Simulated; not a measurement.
# PtPb, a composed functional: a self-consistent calculation at fixed positions

Program: an electronic-structure code (development build), plane waves with its own PAW datasets. The cell is a known structure type with other elements put in, at an estimated volume. It was generated, and needn't be a real material.

## Input

Lengths are in Å, energies in eV and positions fractional. Keys for the starting density, mixing and convergence are left out.

```yaml
crystal:
  lattice:
    - [3.682655, 0.0, 0.0]
    - [0.0, 3.682655, 0.0]
    - [0.0, 0.0, 3.682655]
  atoms:
    - { symbol: Pt, position: [0.0, 0.0, 0.0] }
    - { symbol: Pb, position: [0.5, 0.5, 0.5] }
kpoints:
  mp_grid: { grid: [3, 3, 3], shift: [0, 0, 0] }
magnetization:
  spin_polarized: false
scf:
  occupations: { method: fermi_dirac }
hamiltonian:
  pseudopotentials: { kind: paw }
  xc:
    exchange: hjs_pbesol
    correlation: pbesol
    exx: { coeff: 0.291, omega: 0.246 }
basis:
  ecutwfc: 420
```

## Result

The hybrid ran on the mesh above. Its free energy and density were then corrected to a 5×5×5 mesh, by adding the change that a PBEsol run showed between the two meshes.

- Free energy: -24231.6837 eV per cell, -12115.8418 eV per atom (its zero depends on the PAW datasets)
- Valence electrons: 32
- k-points at the start of the run: 4
- Spin: not polarised

Electrons near each atom are the smooth valence density's integral over a sphere (radii in Å: Pt 1.40, Pb 1.40). The spheres may overlap, only waves up to 11 Å⁻¹ are summed, and the values aren't ionic charges.

| Atom | Electrons |
|---|---|
| Pt 1 | 16.77 |
| Pb 2 | 11.86 |

Long-wave Fourier components of the smooth valence density, as the integral over the cell of the density times exp(-iG·r), in electrons:

| h k l | d, Å | Re | Im |
|---|---|---|---|
| 0 0 1 | 3.683 | 3.90 | 0.00 |
| 0 1 0 | 3.683 | 3.90 | 0.00 |
| 1 0 0 | 3.683 | 3.90 | 0.00 |
| 0 1 1 | 2.604 | 15.7 | 0.00 |
| 0 1 -1 | 2.604 | 15.7 | 0.00 |
| 1 0 1 | 2.604 | 15.7 | 0.00 |
| 1 0 -1 | 2.604 | 15.7 | 0.00 |
| 1 1 0 | 2.604 | 15.7 | 0.00 |
| 1 -1 0 | 2.604 | 15.7 | 0.00 |
| 1 1 1 | 2.126 | 2.29 | 0.00 |
| 1 1 -1 | 2.126 | 2.29 | 0.00 |
| 1 -1 1 | 2.126 | 2.29 | 0.00 |
| 1 -1 -1 | 2.126 | 2.29 | 0.00 |
| 0 0 2 | 1.841 | 9.18 | 0.00 |

This state isn't known to be the ground state.
